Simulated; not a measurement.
# AuDy2Tl4Ti6, a composed functional: a self-consistent calculation at fixed positions

Program: an electronic-structure code (development build), plane waves with its own PAW datasets. The cell is a known structure type with other elements put in, at an estimated volume. It was generated, and needn't be a real material.

## Input

Lengths are in Å, energies in eV and positions fractional. Keys for the starting density, mixing and convergence are left out.

```yaml
crystal:
  lattice:
    - [4.519997, 0.0, 0.0]
    - [-2.259998, 3.91444, 0.0]
    - [-2.259998, 1.304813, 18.082436]
  atoms:
    - { symbol: Au, position: [0.0, 0.0, 0.0] }
    - { symbol: Dy, position: [0.43427, 0.56573, 0.30291] }
    - { symbol: Dy, position: [0.56573, 0.43427, 0.69709] }
    - { symbol: Tl, position: [0.135, 0.865, 0.405] }
    - { symbol: Tl, position: [0.865, 0.135, 0.595] }
    - { symbol: Tl, position: [0.73423, 0.26577, 0.20259] }
    - { symbol: Tl, position: [0.26577, 0.73423, 0.79741] }
    - { symbol: Ti, position: [0.68283, 0.31717, 0.04839] }
    - { symbol: Ti, position: [0.31717, 0.68283, 0.95161] }
    - { symbol: Ti, position: [0.0517, 0.9483, 0.1551] }
    - { symbol: Ti, position: [0.9483, 0.0517, 0.8449] }
    - { symbol: Ti, position: [0.81459, 0.18541, 0.44367] }
    - { symbol: Ti, position: [0.18541, 0.81459, 0.55633] }
kpoints:
  mp_grid: { grid: [5, 5, 1], shift: [0.5, 0.5, 0.5] }
magnetization:
  spin_polarized: false
scf:
  occupations: { method: fermi_dirac }
  lower_state_search: standard
hamiltonian:
  pseudopotentials: { kind: paw }
  xc: { exchange: r2scan, correlation: pbesol }
basis:
  ecutwfc: 500
```

## Result

- Free energy: -95362.3430 eV per cell, -7335.5648 eV per atom (its zero depends on the PAW datasets)
- Energy extrapolated to zero smearing: -95361.7876 eV per cell
- Valence electrons: 183
- k-points at the start of the run: 9
- Spin: not polarised

Electrons near each atom are the smooth valence density's integral over a sphere (radii in Å: Au 1.40, Dy 1.40, Tl 1.40, Ti 1.40). The spheres may overlap, only waves up to 11 Å⁻¹ are summed, and the values aren't ionic charges.

| Atom | Electrons |
|---|---|
| Au 1 | 18.10 |
| Dy 2 | 17.72 |
| Dy 3 | 17.72 |
| Tl 4 | 11.71 |
| Tl 5 | 11.71 |
| Tl 6 | 11.68 |
| Tl 7 | 11.68 |
| Ti 8 | 10.65 |
| Ti 9 | 10.65 |
| Ti 10 | 10.63 |
| Ti 11 | 10.63 |
| Ti 12 | 10.71 |
| Ti 13 | 10.71 |

Long-wave Fourier components of the smooth valence density, as its integral over the cell times exp(-iG·r), in electrons:

| h k l | d, Å | Re | Im |
|---|---|---|---|
| 0 0 1 | 18.082 | 5.91 | 0.00 |
| 0 0 2 | 9.041 | 4.59 | 0.00 |
| 0 0 3 | 6.027 | 15.9 | 0.00 |
| 0 0 4 | 4.521 | 11.6 | 0.00 |
| 0 1 0 | 3.904 | 13.1 | 0.00 |
| 1 0 0 | 3.904 | 13.1 | 0.00 |
| 1 -1 -1 | 3.904 | 13.1 | 0.00 |
| 1 0 -1 | 3.874 | 5.05 | 0.00 |
| 0 1 1 | 3.874 | 5.05 | 0.00 |
| 1 -1 0 | 3.874 | 5.05 | 0.00 |
| 0 1 -1 | 3.761 | 12.4 | 0.00 |
| 1 0 1 | 3.761 | 12.4 | 0.00 |
| 1 -1 -2 | 3.761 | 12.4 | 0.00 |
| 0 1 2 | 3.682 | 11.2 | 0.00 |

This state isn't known to be the ground state.
